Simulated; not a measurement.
# C2Cl2O4Pb2, PBE: a self-consistent calculation at fixed positions

Program: an electronic-structure code (development build), plane waves with its own PAW datasets. The cell matches entry 1532688 of the Crystallography Open Database, at 0.989 times its volume per atom.

## Input

Lengths are in Å, energies in eV and positions fractional. Keys for the starting density, mixing and convergence are left out.

```yaml
crystal:
  lattice:
    - [2.959506, 2.924786, 0.0]
    - [2.959506, -2.924786, 0.0]
    - [0.855916, 0.0, -9.347071]
  atoms:
    - { symbol: C, position: [0.633, 0.367, 0.5] }
    - { symbol: C, position: [0.367, 0.633, 0.5] }
    - { symbol: Cl, position: [0.273, 0.273, 0.8811] }
    - { symbol: Cl, position: [0.727, 0.727, 0.1189] }
    - { symbol: O, position: [0.788, 0.328, 0.6109] }
    - { symbol: O, position: [0.672, 0.212, 0.3891] }
    - { symbol: O, position: [0.212, 0.672, 0.3891] }
    - { symbol: O, position: [0.328, 0.788, 0.6109] }
    - { symbol: Pb, position: [0.7732, 0.7732, 0.777] }
    - { symbol: Pb, position: [0.2268, 0.2268, 0.223] }
kpoints:
  mp_grid: { grid: [4, 4, 2], shift: [0.0, 0.0, 0.0] }
magnetization:
  spin_polarized: false
scf:
  occupations: { method: fermi_dirac, width: 0.0237 }
  lower_state_search: "off"
hamiltonian:
  pseudopotentials: { kind: paw }
  xc: pbe
basis:
  ecutwfc: 420
```

## Result

- Free energy: -28745.4363 eV per cell, -2874.5436 eV per atom (its zero depends on the PAW datasets)
- Energy extrapolated to zero smearing: -28745.4363 eV per cell
- Valence electrons: 74
- k-points at the start of the run: 14
- Spin: not polarised

Electrons near each atom are the smooth valence density's integral over a sphere (radii in Å: C 1.06, Cl 1.28, O 0.95, Pb 1.40). The spheres may overlap, only waves up to 11 Å⁻¹ are summed, and the values aren't ionic charges.

| Atom | Electrons |
|---|---|
| C 1 | 5.58 |
| C 2 | 5.58 |
| Cl 3 | 6.20 |
| Cl 4 | 6.20 |
| O 5 | 5.95 |
| O 6 | 5.95 |
| O 7 | 5.95 |
| O 8 | 5.95 |
| Pb 9 | 11.75 |
| Pb 10 | 11.75 |

Long-wave Fourier components of the smooth valence density, as its integral over the cell times exp(-iG·r), in electrons:

| h k l | d, Å | Re | Im |
|---|---|---|---|
| 0 0 1 | 9.347 | -11.3 | 0.00 |
| 0 0 2 | 4.673 | -8.90 | 0.00 |
| 0 1 0 | 4.152 | -4.76 | 0.00 |
| 1 0 0 | 4.152 | -4.76 | 0.00 |
| 0 1 1 | 3.888 | -7.35 | 0.00 |
| 1 0 1 | 3.888 | -7.35 | 0.00 |
| 0 1 -1 | 3.707 | 16.5 | 0.00 |
| 1 0 -1 | 3.707 | 16.5 | 0.00 |
| 0 1 2 | 3.208 | -2.49 | 0.00 |
| 1 0 2 | 3.208 | -2.49 | 0.00 |
| 0 0 3 | 3.116 | -7.33 | 0.00 |
| 0 1 -2 | 3.010 | -8.12 | 0.00 |
| 1 0 -2 | 3.010 | -8.12 | 0.00 |
| 1 1 0 | 2.947 | -3.22 | 0.00 |

This state isn't known to be the ground state.
